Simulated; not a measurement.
# In2Li2, PBE with spin-orbit coupling: a self-consistent calculation at fixed positions

Program: an electronic-structure code (development build), plane waves with its own PAW datasets. The cell is a known structure type with other elements put in, then strained and with its atoms displaced. It was generated, and needn't be a real material.

## Input

Lengths are in Å, energies in eV and positions fractional. Keys for the starting density, mixing and convergence are left out.

```yaml
crystal:
  lattice:
    - [3.97997, 0.040653, -0.0414]
    - [1.935382, -5.203005, 0.051573]
    - [0.042795, 0.055621, -4.059072]
  atoms:
    - { symbol: In, position: [0.419706, 0.202808, 0.748847] }
    - { symbol: In, position: [0.578897, 0.781204, 0.259141] }
    - { symbol: Li, position: [0.121628, 0.734857, 0.771038] }
    - { symbol: Li, position: [0.878189, 0.280494, 0.284726] }
kpoints:
  mp_grid: { grid: [5, 4, 5], shift: [0.0, 0.5, 0.0] }
magnetization:
  noncollinear: true
  spin_orbit: true
scf:
  occupations: { method: fermi_dirac }
hamiltonian:
  pseudopotentials: { kind: paw_fr }
  xc: pbe
basis:
  ecutwfc: 420
```

## Result

- Free energy: -11609.2994 eV per cell, -2902.3248 eV per atom (its zero depends on the PAW datasets)
- Energy extrapolated to zero smearing: -11609.2650 eV per cell
- Valence electrons: 32
- k-points at the start of the run: 50
- Spin: spinor wavefunctions, with every site's spin moment under 0.01 μB

Electrons near each atom are the smooth valence density's integral over a sphere (radii in Å: In 1.40, Li 1.40). The spheres may overlap, only waves up to 11 Å⁻¹ are summed, and the values aren't ionic charges.

| Atom | Electrons |
|---|---|
| In 1 | 11.46 |
| In 2 | 11.47 |
| Li 3 | 2.69 |
| Li 4 | 2.71 |

Long-wave Fourier components of the smooth valence density, as its integral over the cell times exp(-iG·r), in electrons:

| h k l | d, Å | Re | Im |
|---|---|---|---|
| 0 1 0 | 5.221 | 4.43 | 0.29 |
| 0 0 1 | 4.057 | -0.79 | 0.05 |
| 1 0 0 | 3.743 | -12.7 | -0.07 |
| 1 1 0 | 3.693 | -9.61 | -0.78 |
| 0 1 -1 | 3.247 | -11.9 | -0.70 |
| 0 1 1 | 3.162 | 11.5 | 1.22 |
| 1 0 1 | 2.792 | 9.42 | -0.55 |
| 1 1 1 | 2.744 | -12.7 | 0.34 |
| 1 1 -1 | 2.718 | 13.0 | 1.16 |
| 1 0 -1 | 2.712 | -8.59 | -0.61 |
| 1 -1 0 | 2.646 | 0.70 | -0.29 |
| 0 2 0 | 2.611 | -14.7 | -0.85 |
| 1 2 0 | 2.594 | 4.14 | 1.03 |
| 1 -1 1 | 2.252 | 12.6 | -1.01 |

This state isn't known to be the ground state.
